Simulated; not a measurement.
# SnI2, PBE: a self-consistent calculation at fixed positions

Program: an electronic-structure code (development build), plane waves with its own PAW datasets. The cell is a crystal's, with a point defect. It was generated, and needn't be a real material.

## Input

Lengths are in Å, energies in eV and positions fractional. Keys for the starting density, mixing and convergence are left out.

```yaml
crystal:
  lattice:
    - [2.095526, 3.670238, -0.024047]
    - [-2.129346, 3.689764, -0.007965]
    - [-0.026049, -0.029938, 6.772134]
  atoms:
    - { symbol: Sn, position: [0.023327, 0.996822, 0.97625] }
    - { symbol: I, position: [0.356336, 0.323309, 0.262207] }
    - { symbol: I, position: [0.311892, 0.335308, 0.741693] }
kpoints:
  mp_grid: { grid: [5, 5, 3], shift: [0.0, 0.0, 0.5] }
magnetization:
  spin_polarized: false
scf:
  occupations: { method: cold, width: 0.1342 }
  lower_state_search: "off"
hamiltonian:
  pseudopotentials: { kind: paw }
  xc: pbe
basis:
  ecutwfc: 420
```

## Result

- Free energy: -21050.1236 eV per cell, -7016.7079 eV per atom (its zero depends on the PAW datasets)
- Energy extrapolated to zero smearing: -21050.1236 eV per cell
- Valence electrons: 48
- k-points at the start of the run: 38
- Spin: not polarised

Electrons near each atom are the smooth valence density's integral over a sphere (radii in Å: Sn 1.40, I 1.40). The spheres may overlap, only waves up to 11 Å⁻¹ are summed, and the values aren't ionic charges.

| Atom | Electrons |
|---|---|
| Sn 1 | 12.16 |
| I 2 | 15.13 |
| I 3 | 15.19 |

Long-wave Fourier components of the smooth valence density, as its integral over the cell times exp(-iG·r), in electrons:

| h k l | d, Å | Re | Im |
|---|---|---|---|
| 0 0 1 | 6.772 | 10.1 | 1.75 |
| 1 1 0 | 3.680 | -2.81 | 19.0 |
| 0 1 0 | 3.679 | -1.84 | -20.6 |
| 1 0 0 | 3.649 | -2.43 | -21.5 |
| 0 0 2 | 3.386 | -13.6 | 3.16 |
| 1 1 -1 | 3.245 | 7.90 | -1.57 |
| 0 1 1 | 3.236 | 8.79 | 1.87 |
| 0 1 -1 | 3.229 | 9.56 | 0.75 |
| 1 0 -1 | 3.227 | 7.43 | -3.99 |
| 1 1 1 | 3.221 | 10.4 | -2.78 |
| 1 0 1 | 3.198 | 10.8 | 3.66 |
| 1 1 -2 | 2.503 | 15.4 | -17.1 |
| 1 0 -2 | 2.496 | 14.4 | 11.8 |
| 0 1 2 | 2.494 | 14.9 | 16.7 |

This state isn't known to be the ground state.
